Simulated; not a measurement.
# Be2Zn2P2, PBE: a self-consistent calculation at fixed positions

Program: an electronic-structure code (development build), plane waves with its own PAW datasets. The cell is disordered. It was generated, and needn't be a real material.

## Input

Lengths are in Å, energies in eV and positions fractional. Keys for the starting density, mixing and convergence are left out.

```yaml
crystal:
  lattice:
    - [4.867012, -0.202176, 0.054988]
    - [-0.512407, 4.471801, 0.610554]
    - [0.781626, 0.231055, 4.436082]
  atoms:
    - { symbol: Be, position: [0.164569, 0.651163, 0.873758] }
    - { symbol: Be, position: [0.289918, 0.16085, 0.942283] }
    - { symbol: Zn, position: [0.495115, 0.033094, 0.431483] }
    - { symbol: Zn, position: [0.594444, 0.605477, 0.10556] }
    - { symbol: P, position: [0.975115, 0.824385, 0.393725] }
    - { symbol: P, position: [0.821019, 0.26586, 0.759121] }
kpoints:
  mp_grid: { grid: [4, 4, 4], shift: [0.0, 0.0, 0.0] }
magnetization:
  spin_polarized: false
scf:
  occupations: { method: fermi_dirac }
  lower_state_search: "off"
hamiltonian:
  pseudopotentials: { kind: paw }
  xc: pbe
basis:
  ecutwfc: 420
```

## Result

- Free energy: -8332.6120 eV per cell, -1388.7687 eV per atom (its zero depends on the PAW datasets)
- Energy extrapolated to zero smearing: -8332.5712 eV per cell
- Valence electrons: 38
- k-points at the start of the run: 36
- Spin: not polarised

Electrons near each atom are the smooth valence density's integral over a sphere (radii in Å: Be 1.31, Zn 1.40, P 1.39). The spheres may overlap, only waves up to 11 Å⁻¹ are summed, and the values aren't ionic charges.

| Atom | Electrons |
|---|---|
| Be 1 | 1.68 |
| Be 2 | 1.69 |
| Zn 3 | 11.28 |
| Zn 4 | 11.20 |
| P 5 | 4.32 |
| P 6 | 4.32 |

Long-wave Fourier components of the smooth valence density, as its integral over the cell times exp(-iG·r), in electrons:

| h k l | d, Å | Re | Im |
|---|---|---|---|
| 1 0 0 | 4.705 | -13.6 | 6.64 |
| 0 1 0 | 4.402 | 2.91 | 3.69 |
| 0 0 1 | 4.349 | -1.64 | -7.94 |
| 1 0 1 | 3.596 | 2.49 | 11.2 |
| 1 -1 0 | 3.565 | -0.85 | -3.12 |
| 0 1 1 | 3.451 | -8.48 | 3.88 |
| 1 1 0 | 2.951 | -3.93 | -5.47 |
| 1 0 -1 | 2.901 | -0.95 | -4.38 |
| 0 1 -1 | 2.829 | -17.4 | 4.25 |
| 1 1 1 | 2.812 | 6.00 | -5.57 |
| 1 -1 1 | 2.759 | 11.1 | -0.86 |
| 1 -1 -1 | 2.755 | 14.1 | 6.54 |
| 2 0 0 | 2.353 | 9.90 | -5.44 |
| 2 0 1 | 2.282 | -9.18 | -11.1 |

This state isn't known to be the ground state.
